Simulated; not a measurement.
# Cd2H4O4, a composed functional: a self-consistent calculation at fixed positions

Program: an electronic-structure code (development build), plane waves with its own PAW datasets. The cell is a slab in vacuum. It was generated, and needn't be a real material.

## Input

Lengths are in Å, energies in eV and positions fractional. Keys for the starting density, mixing and convergence are left out.

```yaml
crystal:
  lattice:
    - [3.425902, 0.0, 0.0]
    - [1.625282, -9.957779, 0.0]
    - [0.0, 0.0, 18.93918862]
  atoms:
    - { symbol: Cd, position: [0.67554, 0.641253, 0.5301063] }
    - { symbol: Cd, position: [0.997177, 0.997874, 0.51391842] }
    - { symbol: H, position: [0.136929, 0.750989, 0.44880487] }
    - { symbol: H, position: [0.831248, 0.410349, 0.45094444] }
    - { symbol: H, position: [0.664202, 0.320309, 0.52209708] }
    - { symbol: O, position: [0.395978, 0.130642, 0.4672514] }
    - { symbol: O, position: [0.164056, 0.644279, 0.45161261] }
    - { symbol: O, position: [0.538989, 0.852549, 0.55119514] }
    - { symbol: H, position: [0.036994, 0.400428, 0.53535173] }
    - { symbol: O, position: [0.729873, 0.413084, 0.54639088] }
kpoints:
  mp_grid: { grid: [5, 2, 1], shift: [0.0, 0.5, 0.0] }
magnetization:
  spin_polarized: false
scf:
  occupations: { method: fermi_dirac }
  lower_state_search: "off"
hamiltonian:
  pseudopotentials: { kind: paw }
  xc: { exchange: { pbe: 0.8, rpbe: 0.2 }, correlation: vwn5 }
efield:
  axis: 3
  dipole_correction: true
  amplitude: -0.011
basis:
  ecutwfc: 420
```

## Result

- Free energy: -18983.4903 eV per cell, -1898.3490 eV per atom (its zero depends on the PAW datasets)
- Energy extrapolated to zero smearing: -18983.3963 eV per cell
- Valence electrons: 68
- k-points at the start of the run: 5
- Spin: not polarised

Electrons near each atom are the smooth valence density's integral over a sphere (radii in Å: Cd 1.40, H 0.66, O 0.95). The spheres may overlap, only waves up to 11 Å⁻¹ are summed, and the values aren't ionic charges.

| Atom | Electrons |
|---|---|
| Cd 1 | 18.70 |
| Cd 2 | 18.53 |
| H 3 | 0.85 |
| H 4 | 0.45 |
| H 5 | 0.75 |
| O 6 | 5.35 |
| O 7 | 5.67 |
| O 8 | 5.49 |
| H 9 | 0.84 |
| O 10 | 5.79 |

Long-wave Fourier components of the smooth valence density, as its integral over the cell times exp(-iG·r), in electrons:

| h k l | d, Å | Re | Im |
|---|---|---|---|
| 0 0 1 | 18.939 | -65.7 | 5.67 |
| 0 1 0 | 9.958 | 4.13 | 16.1 |
| 0 0 2 | 9.470 | 59.2 | -10.8 |
| 0 1 1 | 8.814 | -6.99 | -16.0 |
| 0 1 -1 | 8.814 | -1.79 | -14.9 |
| 0 1 2 | 6.862 | 10.1 | 14.6 |
| 0 1 -2 | 6.862 | 0.16 | 12.5 |
| 0 0 3 | 6.313 | -49.6 | 14.8 |
| 0 1 3 | 5.332 | -13.1 | -12.3 |
| 0 1 -3 | 5.332 | 0.71 | -9.28 |
| 0 2 0 | 4.979 | 12.0 | -14.9 |
| 0 2 1 | 4.815 | -14.8 | 16.3 |
| 0 2 -1 | 4.815 | -9.00 | 13.0 |
| 0 0 4 | 4.735 | 38.3 | -17.6 |

This state isn't known to be the ground state.
